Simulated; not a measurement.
# GdS2, a composed functional: a self-consistent calculation at fixed positions

Program: an electronic-structure code (development build), plane waves with its own PAW datasets. The cell is a known structure type with other elements put in, at an estimated volume. It was generated, and needn't be a real material.

## Input

Lengths are in Å, energies in eV and positions fractional. Keys for the starting density, mixing and convergence are left out.

```yaml
crystal:
  lattice:
    - [0.0, 3.24182236, 3.24182236]
    - [3.24182236, 0.0, 3.24182236]
    - [3.24182236, 3.24182236, 0.0]
  atoms:
    - { symbol: Gd, position: [0.0, 0.0, 0.0], spin: 7.0 }
    - { symbol: S, position: [0.25, 0.25, 0.25], spin: 0.0 }
    - { symbol: S, position: [0.75, 0.75, 0.75], spin: 0.0 }
kpoints:
  mp_grid: { grid: [5, 5, 5], shift: [0, 0, 0] }
magnetization:
  spin_polarized: true
scf:
  occupations: { method: fermi_dirac, width: 0.0339 }
hamiltonian:
  pseudopotentials: { kind: paw }
  xc:
    exchange: hjs_pbesol
    correlation: pbesol
    exx: { coeff: 0.298, omega: 0.221 }
basis:
  ecutwfc: 420
```

## Result

- Free energy: -11051.3832 eV per cell, -3683.7944 eV per atom (its zero depends on the PAW datasets)
- Energy extrapolated to zero smearing: -11051.3804 eV per cell
- Valence electrons: 30
- k-points at the start of the run: 10
- Spin: collinear
- Total spin moment of the cell: about 6.9 μB

Electrons near each atom are the smooth valence density's integral over a sphere (radii in Å: Gd 1.40, S 1.32). The spheres may overlap, only waves up to 11 Å⁻¹ are summed, and the values aren't ionic charges. The spin moments are the program's own, from other spheres that don't overlap.

| Atom | Electrons | Spin moment, μB |
|---|---|---|
| Gd 1 | 15.65 | 7.00 |
| S 2 | 5.31 | -0.08 |
| S 3 | 5.31 | -0.08 |

Long-wave Fourier components of the smooth valence density, as its integral over the cell times exp(-iG·r), in electrons:

| h k l | d, Å | Re | Im |
|---|---|---|---|
| 0 0 1 | 3.743 | 12.2 | 0.00 |
| 0 1 0 | 3.743 | 12.2 | 0.00 |
| 1 0 0 | 3.743 | 12.2 | 0.00 |
| 1 1 1 | 3.743 | 12.2 | 0.00 |
| 0 1 1 | 3.242 | 5.03 | 0.00 |
| 1 0 1 | 3.242 | 5.03 | 0.00 |
| 1 1 0 | 3.242 | 5.03 | 0.00 |
| 0 1 -1 | 2.292 | 10.6 | 0.00 |
| 1 0 -1 | 2.292 | 10.6 | 0.00 |
| 1 1 2 | 2.292 | 10.6 | 0.00 |
| 1 2 1 | 2.292 | 10.6 | 0.00 |
| 1 -1 0 | 2.292 | 10.6 | 0.00 |
| 2 1 1 | 2.292 | 10.6 | 0.00 |
| 0 1 2 | 1.955 | 6.23 | 0.00 |

This state isn't known to be the ground state.
